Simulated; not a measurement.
# CsF6Nb, PBE: a self-consistent calculation at fixed positions

Program: an electronic-structure code (development build), plane waves with its own PAW datasets. The cell is disordered. It was generated, and needn't be a real material.

## Input

Lengths are in Å, energies in eV and positions fractional. Keys for the starting density, mixing and convergence are left out.

```yaml
crystal:
  lattice:
    - [4.530532, 0.320273, -1.461346]
    - [0.826255, 6.502446, -0.19347]
    - [-0.629751, 0.656381, 5.597202]
  atoms:
    - { symbol: Cs, position: [0.093592, 0.799227, 0.845882] }
    - { symbol: F, position: [0.518747, 0.399741, 0.47752] }
    - { symbol: F, position: [0.367631, 0.98245, 0.469612] }
    - { symbol: F, position: [0.732118, 0.522739, 0.292157] }
    - { symbol: F, position: [0.956198, 0.34791, 0.775084] }
    - { symbol: F, position: [0.732476, 0.480299, 0.950592] }
    - { symbol: F, position: [0.403213, 0.206248, 0.658768] }
    - { symbol: Nb, position: [0.644401, 0.156994, 0.169804] }
kpoints:
  mp_grid: { grid: [4, 3, 4], shift: [0.0, 0.0, 0.0] }
magnetization:
  spin_polarized: false
scf:
  occupations: { method: gaussian, width: 0.0326 }
  lower_state_search: "off"
hamiltonian:
  pseudopotentials: { kind: paw }
  xc: pbe
basis:
  ecutwfc: 420
```

## Result

- Free energy: -15060.1648 eV per cell, -1882.5206 eV per atom (its zero depends on the PAW datasets)
- Energy extrapolated to zero smearing: -15060.1582 eV per cell
- Valence electrons: 64
- k-points at the start of the run: 26
- Spin: not polarised

Electrons near each atom are the smooth valence density's integral over a sphere (radii in Å: Cs 1.40, F 0.96, Nb 1.40). The spheres may overlap, only waves up to 11 Å⁻¹ are summed, and the values aren't ionic charges.

| Atom | Electrons |
|---|---|
| Cs 1 | 6.67 |
| F 2 | 6.48 |
| F 3 | 6.57 |
| F 4 | 6.51 |
| F 5 | 6.50 |
| F 6 | 6.51 |
| F 7 | 6.51 |
| Nb 8 | 10.55 |

Long-wave Fourier components of the smooth valence density, as its integral over the cell times exp(-iG·r), in electrons:

| h k l | d, Å | Re | Im |
|---|---|---|---|
| 0 1 0 | 6.341 | -6.27 | -17.4 |
| 0 0 1 | 5.125 | -2.87 | 1.82 |
| 0 1 1 | 4.356 | -3.34 | 2.02 |
| 1 0 -1 | 4.274 | 0.27 | 0.07 |
| 1 0 0 | 4.240 | -12.1 | 10.5 |
| 1 1 0 | 4.007 | 2.43 | -5.10 |
| 1 1 -1 | 3.736 | 2.75 | 5.02 |
| 0 1 -1 | 3.696 | -4.98 | 4.45 |
| 1 -1 -1 | 3.379 | -4.57 | 2.98 |
| 1 -1 0 | 3.183 | -9.26 | -23.9 |
| 0 2 0 | 3.171 | 5.85 | 4.13 |
| 0 2 1 | 2.923 | -13.7 | -14.1 |
| 1 2 0 | 2.903 | -1.35 | 14.2 |
| 1 1 1 | 2.784 | 5.74 | -5.31 |

This state isn't known to be the ground state.
